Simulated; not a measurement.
# Cd4S4K4, PBE with spin-orbit coupling: a self-consistent calculation at fixed positions

Program: an electronic-structure code (development build), plane waves with its own PAW datasets. The cell is a known structure type with other elements put in, at an estimated volume. It was generated, and needn't be a real material.

## Input

Lengths are in Å, energies in eV and positions fractional. Keys for the starting density, mixing and convergence are left out.

```yaml
crystal:
  lattice:
    - [8.050781, 0.0, 0.0]
    - [0.0, 4.751193, 0.0]
    - [0.0, 0.0, 8.54811]
  atoms:
    - { symbol: Cd, position: [0.3498, 0.75, 0.0745] }
    - { symbol: Cd, position: [0.1502, 0.25, 0.5745] }
    - { symbol: Cd, position: [0.8498, 0.75, 0.4255] }
    - { symbol: Cd, position: [0.6502, 0.25, 0.9255] }
    - { symbol: S, position: [0.7209, 0.75, 0.1092] }
    - { symbol: S, position: [0.7791, 0.25, 0.6092] }
    - { symbol: S, position: [0.2209, 0.75, 0.3908] }
    - { symbol: S, position: [0.2791, 0.25, 0.8908] }
    - { symbol: K, position: [0.4839, 0.75, 0.6732] }
    - { symbol: K, position: [0.0161, 0.25, 0.1732] }
    - { symbol: K, position: [0.9839, 0.75, 0.8268] }
    - { symbol: K, position: [0.5161, 0.25, 0.3268] }
kpoints:
  mp_grid: { grid: [3, 4, 2], shift: [0.0, 0.5, 0.5] }
magnetization:
  noncollinear: true
  spin_orbit: true
scf:
  occupations: { method: fermi_dirac }
hamiltonian:
  pseudopotentials: { kind: paw_fr }
  xc: pbe
basis:
  ecutwfc: 420
```

## Result

- Free energy: -42794.3621 eV per cell, -3566.1968 eV per atom (its zero depends on the PAW datasets)
- Energy extrapolated to zero smearing: -42794.2801 eV per cell
- Valence electrons: 140
- k-points at the start of the run: 4
- Spin: spinor wavefunctions, with every site's spin moment under 0.01 μB

Electrons near each atom are the smooth valence density's integral over a sphere (radii in Å: Cd 1.40, S 1.32, K 1.40). The spheres may overlap, only waves up to 11 Å⁻¹ are summed, and the values aren't ionic charges.

| Atom | Electrons |
|---|---|
| Cd 1 | 18.63 |
| Cd 2 | 18.63 |
| Cd 3 | 18.63 |
| Cd 4 | 18.63 |
| S 5 | 5.16 |
| S 6 | 5.16 |
| S 7 | 5.16 |
| S 8 | 5.16 |
| K 9 | 7.84 |
| K 10 | 7.84 |
| K 11 | 7.84 |
| K 12 | 7.84 |

Long-wave Fourier components of the smooth valence density, as its integral over the cell times exp(-iG·r), in electrons:

| h k l | d, Å | Re | Im |
|---|---|---|---|
| 1 0 1 | 5.861 | -26.3 | 0.00 |
| 1 0 -1 | 5.861 | -26.3 | 0.00 |
| 0 0 2 | 4.274 | 26.7 | 0.00 |
| 0 1 1 | 4.153 | 16.6 | 0.00 |
| 0 1 -1 | 4.153 | -16.6 | 0.00 |
| 2 0 0 | 4.025 | -9.98 | 0.00 |
| 1 0 2 | 3.775 | -27.9 | 0.00 |
| 1 0 -2 | 3.775 | 27.9 | 0.00 |
| 1 1 1 | 3.691 | 31.8 | 0.00 |
| 1 1 -1 | 3.691 | 31.8 | 0.00 |
| 1 -1 1 | 3.691 | -31.8 | 0.00 |
| 1 -1 -1 | 3.691 | -31.8 | 0.00 |
| 2 0 1 | 3.642 | 18.5 | 0.00 |
| 2 0 -1 | 3.642 | -18.5 | 0.00 |

This state isn't known to be the ground state.
